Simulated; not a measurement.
# Au7TlRb4, RPBE: a self-consistent calculation at fixed positions

Program: an electronic-structure code (development build), plane waves with its own PAW datasets. The cell is a crystal's, with a point defect. It was generated, and needn't be a real material.

## Input

Lengths are in Å, energies in eV and positions fractional. Keys for the starting density, mixing and convergence are left out.

```yaml
crystal:
  lattice:
    - [5.5453, 0.045444, 0.063688]
    - [0.05413, 6.61325, 0.12265]
    - [0.101779, 0.164551, 8.863926]
  atoms:
    - { symbol: Au, position: [0.24502, 0.509234, 0.567111] }
    - { symbol: Tl, position: [0.766199, 0.499037, 0.420651] }
    - { symbol: Au, position: [0.235292, 0.212994, 0.79802] }
    - { symbol: Au, position: [0.256769, 0.813267, 0.790362] }
    - { symbol: Au, position: [0.766313, 0.776762, 0.216521] }
    - { symbol: Au, position: [0.722965, 0.210157, 0.202032] }
    - { symbol: Au, position: [0.993668, 0.018945, 0.988606] }
    - { symbol: Au, position: [0.48349, 0.998056, 0.002727] }
    - { symbol: Rb, position: [0.253881, 0.9877, 0.365341] }
    - { symbol: Rb, position: [0.738606, 0.987977, 0.63866] }
    - { symbol: Rb, position: [0.246828, 0.499597, 0.111384] }
    - { symbol: Rb, position: [0.748222, 0.508558, 0.859071] }
kpoints:
  mp_grid: { grid: [3, 3, 2], shift: [0.5, 0.5, 0.5] }
magnetization:
  spin_polarized: false
scf:
  occupations: { method: fermi_dirac }
  lower_state_search: "off"
hamiltonian:
  pseudopotentials: { kind: paw }
  xc: rpbe
basis:
  ecutwfc: 420
```

## Result

- Free energy: -116700.9776 eV per cell, -9725.0815 eV per atom (its zero depends on the PAW datasets)
- Energy extrapolated to zero smearing: -116700.8950 eV per cell
- Valence electrons: 182
- k-points at the start of the run: 9
- Spin: not polarised

Electrons near each atom are the smooth valence density's integral over a sphere (radii in Å: Au 1.40, Tl 1.40, Rb 1.40). The spheres may overlap, only waves up to 11 Å⁻¹ are summed, and the values aren't ionic charges.

| Atom | Electrons |
|---|---|
| Au 1 | 17.73 |
| Tl 2 | 11.39 |
| Au 3 | 18.02 |
| Au 4 | 17.96 |
| Au 5 | 17.93 |
| Au 6 | 17.90 |
| Au 7 | 18.04 |
| Au 8 | 17.98 |
| Rb 9 | 7.50 |
| Rb 10 | 7.50 |
| Rb 11 | 7.51 |
| Rb 12 | 7.50 |

Long-wave Fourier components of the smooth valence density, as its integral over the cell times exp(-iG·r), in electrons:

| h k l | d, Å | Re | Im |
|---|---|---|---|
| 0 0 1 | 8.858 | 28.5 | 3.57 |
| 0 1 0 | 6.609 | 23.3 | 0.02 |
| 1 0 0 | 5.544 | 0.78 | -7.18 |
| 0 1 1 | 5.393 | 43.2 | -3.64 |
| 0 1 -1 | 5.206 | 41.5 | -6.76 |
| 1 0 1 | 4.747 | 51.1 | 5.59 |
| 1 0 -1 | 4.652 | -52.8 | 0.77 |
| 0 0 2 | 4.429 | -8.62 | -0.47 |
| 1 1 0 | 4.281 | -2.73 | 1.64 |
| 1 -1 0 | 4.215 | -1.97 | 1.54 |
| 1 1 1 | 3.918 | 9.68 | -6.06 |
| 1 -1 -1 | 3.815 | 3.96 | -6.80 |
| 1 -1 1 | 3.797 | -0.16 | -2.65 |
| 1 1 -1 | 3.793 | -8.17 | -8.88 |

This state isn't known to be the ground state.
